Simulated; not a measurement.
# Se4NbDyNa2, PBEsol: a self-consistent calculation at fixed positions

Program: an electronic-structure code (development build), plane waves with its own PAW datasets. The cell is a crystal's, with a point defect. It was generated, and needn't be a real material.

## Input

Lengths are in Å, energies in eV and positions fractional. Keys for the starting density, mixing and convergence are left out.

```yaml
crystal:
  lattice:
    - [1.794599, 3.111508, -0.017203]
    - [-1.788459, 3.107963, -0.00979]
    - [-0.032772, -0.068891, 15.790535]
  atoms:
    - { symbol: Se, position: [0.376871, 0.228935, 0.140045] }
    - { symbol: Se, position: [0.588336, 0.640092, 0.645847] }
    - { symbol: Se, position: [0.301446, 0.258254, 0.367374] }
    - { symbol: Se, position: [0.687723, 0.623004, 0.84251] }
    - { symbol: Nb, position: [0.030852, 0.031593, 0.24226] }
    - { symbol: Dy, position: [0.938237, 0.983839, 0.741789] }
    - { symbol: Na, position: [0.038119, 0.993042, 0.99716] }
    - { symbol: Na, position: [0.949727, 0.034697, 0.512267] }
kpoints:
  mp_grid: { grid: [6, 6, 2], shift: [0.0, 0.0, 0.5] }
magnetization:
  spin_polarized: false
scf:
  occupations: { method: gaussian, width: 0.0678 }
  lower_state_search: "off"
hamiltonian:
  pseudopotentials: { kind: paw }
  xc: pbesol
total_charge: -1
basis:
  ecutwfc: 420
```

## Result

- Free energy: -39632.8304 eV per cell, -4954.1038 eV per atom (its zero depends on the PAW datasets)
- Energy extrapolated to zero smearing: -39632.7873 eV per cell
- Valence electrons: 116
- k-points at the start of the run: 36
- Spin: not polarised

Electrons near each atom are the smooth valence density's integral over a sphere (radii in Å: Se 1.40, Nb 1.40, Dy 1.40, Na 1.40). The spheres may overlap, only waves up to 11 Å⁻¹ are summed, and the values aren't ionic charges.

| Atom | Electrons |
|---|---|
| Se 1 | 15.31 |
| Se 2 | 15.46 |
| Se 3 | 15.11 |
| Se 4 | 15.35 |
| Nb 5 | 11.38 |
| Dy 6 | 18.55 |
| Na 7 | 8.29 |
| Na 8 | 8.32 |

Long-wave Fourier components of the smooth valence density, as its integral over the cell times exp(-iG·r), in electrons:

| h k l | d, Å | Re | Im |
|---|---|---|---|
| 0 0 1 | 15.790 | -1.88 | 9.66 |
| 0 0 2 | 7.895 | -27.4 | -4.51 |
| 0 0 3 | 5.263 | -0.62 | -11.5 |
| 0 0 4 | 3.947 | -6.68 | 2.43 |
| 0 0 5 | 3.158 | 5.38 | 7.02 |
| 1 1 0 | 3.110 | 9.44 | -7.83 |
| 1 0 0 | 3.107 | 6.58 | 2.02 |
| 0 1 0 | 3.102 | 18.9 | -6.93 |
| 1 1 -1 | 3.056 | -18.9 | -17.4 |
| 1 0 -1 | 3.053 | 33.8 | -3.27 |
| 1 1 1 | 3.046 | 14.5 | 18.0 |
| 0 1 -1 | 3.044 | 33.4 | 7.28 |
| 1 0 1 | 3.044 | -32.5 | 3.68 |
| 0 1 1 | 3.043 | -31.2 | -5.14 |

This state isn't known to be the ground state.
